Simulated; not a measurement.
# La2Cd2Au3Tm3, PBE: a self-consistent calculation at fixed positions

Program: an electronic-structure code (development build), plane waves with its own PAW datasets. The cell is a stack of two films. It was generated, and needn't be a real material.

## Input

Lengths are in Å, energies in eV and positions fractional. Keys for the starting density, mixing and convergence are left out.

```yaml
crystal:
  lattice:
    - [3.608819, -0.002173, -0.040469]
    - [0.002173, -3.626877, -0.015502]
    - [-0.207476, 0.079474, 18.759892]
  atoms:
    - { symbol: La, position: [0.035994, 0.538985, 0.166166] }
    - { symbol: La, position: [0.071786, 0.531993, 0.402493] }
    - { symbol: Cd, position: [0.55785, 0.026844, 0.055442] }
    - { symbol: Cd, position: [0.575098, 0.008463, 0.290468] }
    - { symbol: Au, position: [0.160995, 0.583437, 0.616542] }
    - { symbol: Au, position: [0.12945, 0.60772, 0.774865] }
    - { symbol: Au, position: [0.108374, 0.576852, 0.944176] }
    - { symbol: Tm, position: [0.661278, 0.069319, 0.534439] }
    - { symbol: Tm, position: [0.665554, 0.096485, 0.690315] }
    - { symbol: Tm, position: [0.673073, 0.093777, 0.872171] }
kpoints:
  mp_grid: { grid: [5, 5, 1], shift: [0.5, 0.0, 0.0] }
magnetization:
  spin_polarized: false
scf:
  occupations: { method: fermi_dirac }
  lower_state_search: "off"
hamiltonian:
  pseudopotentials: { kind: paw }
  xc: pbe
basis:
  ecutwfc: 420
```

## Result

- Free energy: -107195.7059 eV per cell, -10719.5706 eV per atom (its zero depends on the PAW datasets)
- Energy extrapolated to zero smearing: -107195.0942 eV per cell
- Valence electrons: 188
- k-points at the start of the run: 13
- Spin: not polarised

Electrons near each atom are the smooth valence density's integral over a sphere (radii in Å: La 1.40, Cd 1.40, Au 1.40, Tm 1.40). The spheres may overlap, only waves up to 11 Å⁻¹ are summed, and the values aren't ionic charges.

| Atom | Electrons |
|---|---|
| La 1 | 8.23 |
| La 2 | 8.30 |
| Cd 3 | 18.72 |
| Cd 4 | 18.78 |
| Au 5 | 18.02 |
| Au 6 | 17.94 |
| Au 7 | 17.89 |
| Tm 8 | 20.99 |
| Tm 9 | 21.05 |
| Tm 10 | 20.97 |

Long-wave Fourier components of the smooth valence density, as its integral over the cell times exp(-iG·r), in electrons:

| h k l | d, Å | Re | Im |
|---|---|---|---|
| 0 0 1 | 18.756 | 2.09 | 38.6 |
| 0 0 2 | 9.378 | -1.95 | -5.21 |
| 0 0 3 | 6.252 | 12.8 | 19.9 |
| 0 0 4 | 4.689 | -2.57 | -14.2 |
| 0 0 5 | 3.751 | -26.3 | -1.89 |
| 0 1 0 | 3.627 | 29.9 | -6.35 |
| 1 0 0 | 3.608 | -16.7 | 24.1 |
| 0 1 -1 | 3.567 | -5.74 | 11.4 |
| 1 0 -1 | 3.558 | 3.25 | -17.9 |
| 0 1 1 | 3.555 | -0.25 | -3.71 |
| 1 0 1 | 3.529 | -0.31 | 6.70 |
| 1 0 -2 | 3.393 | -0.95 | -5.24 |
| 0 1 -2 | 3.392 | 3.07 | 0.80 |
| 0 1 2 | 3.373 | 0.63 | -6.74 |

This state isn't known to be the ground state.
